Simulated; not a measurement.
# PtC6Os6K2, r2SCAN: a self-consistent calculation at fixed positions

Program: an electronic-structure code (development build), plane waves with its own PAW datasets. The cell is disordered. It was generated, and needn't be a real material.

## Input

Lengths are in Å, energies in eV and positions fractional. Keys for the starting density, mixing and convergence are left out.

```yaml
crystal:
  lattice:
    - [7.884045, 1.738219, -0.663877]
    - [0.199806, 7.466319, 1.186176]
    - [0.512573, -0.202119, 6.487381]
  atoms:
    - { symbol: Pt, position: [0.080344, 0.411041, 0.897313] }
    - { symbol: C, position: [0.989394, 0.629298, 0.376654] }
    - { symbol: C, position: [0.017951, 0.078643, 0.029768] }
    - { symbol: C, position: [0.073141, 0.963456, 0.357831] }
    - { symbol: C, position: [0.005502, 0.815408, 0.870325] }
    - { symbol: C, position: [0.15187, 0.3663, 0.51912] }
    - { symbol: C, position: [0.483689, 0.837329, 0.369049] }
    - { symbol: Os, position: [0.759697, 0.945264, 0.189589] }
    - { symbol: Os, position: [0.299176, 0.163322, 0.244903] }
    - { symbol: Os, position: [0.306128, 0.821401, 0.024778] }
    - { symbol: Os, position: [0.920754, 0.172451, 0.632914] }
    - { symbol: Os, position: [0.254201, 0.672586, 0.604352] }
    - { symbol: Os, position: [0.423578, 0.138789, 0.730707] }
    - { symbol: K, position: [0.685171, 0.689545, 0.772296] }
    - { symbol: K, position: [0.585743, 0.437263, 0.305617] }
kpoints:
  mp_grid: { grid: [3, 3, 3], shift: [0.5, 0.0, 0.0] }
magnetization:
  spin_polarized: false
scf:
  occupations: { method: fermi_dirac, width: 0.0456 }
  lower_state_search: "off"
hamiltonian:
  pseudopotentials: { kind: paw }
  xc: r2scan
basis:
  ecutwfc: 500
```

## Result

- Free energy: -85459.1702 eV per cell, -5697.2780 eV per atom (its zero depends on the PAW datasets)
- Energy extrapolated to zero smearing: -85459.0748 eV per cell
- Valence electrons: 156
- k-points at the start of the run: 14
- Spin: not polarised

Electrons near each atom are the smooth valence density's integral over a sphere (radii in Å: Pt 1.40, C 1.06, Os 1.40, K 1.40). The spheres may overlap, only waves up to 11 Å⁻¹ are summed, and the values aren't ionic charges.

| Atom | Electrons |
|---|---|
| Pt 1 | 16.54 |
| C 2 | 2.94 |
| C 3 | 3.05 |
| C 4 | 3.03 |
| C 5 | 2.99 |
| C 6 | 3.07 |
| C 7 | 3.07 |
| Os 8 | 14.08 |
| Os 9 | 14.13 |
| Os 10 | 14.15 |
| Os 11 | 14.11 |
| Os 12 | 14.10 |
| Os 13 | 14.07 |
| K 14 | 7.83 |
| K 15 | 7.82 |

Long-wave Fourier components of the smooth valence density, as its integral over the cell times exp(-iG·r), in electrons:

| h k l | d, Å | Re | Im |
|---|---|---|---|
| 1 0 0 | 7.887 | 8.13 | -29.3 |
| 0 1 0 | 7.303 | 17.7 | -4.43 |
| 0 0 1 | 6.452 | 3.75 | 8.27 |
| 1 1 0 | 6.096 | -10.1 | -3.34 |
| 0 1 1 | 5.192 | 10.1 | -9.03 |
| 1 0 -1 | 5.099 | -3.99 | -15.1 |
| 1 0 1 | 4.894 | 11.0 | 7.42 |
| 1 -1 0 | 4.837 | -6.11 | 14.3 |
| 1 1 1 | 4.618 | -10.3 | -7.16 |
| 0 1 -1 | 4.543 | 1.73 | 21.6 |
| 1 1 -1 | 4.265 | -18.6 | -2.60 |
| 1 -1 -1 | 4.101 | 8.31 | 19.3 |
| 2 0 0 | 3.943 | -9.96 | 8.78 |
| 2 1 0 | 3.857 | -1.45 | 7.05 |

This state isn't known to be the ground state.
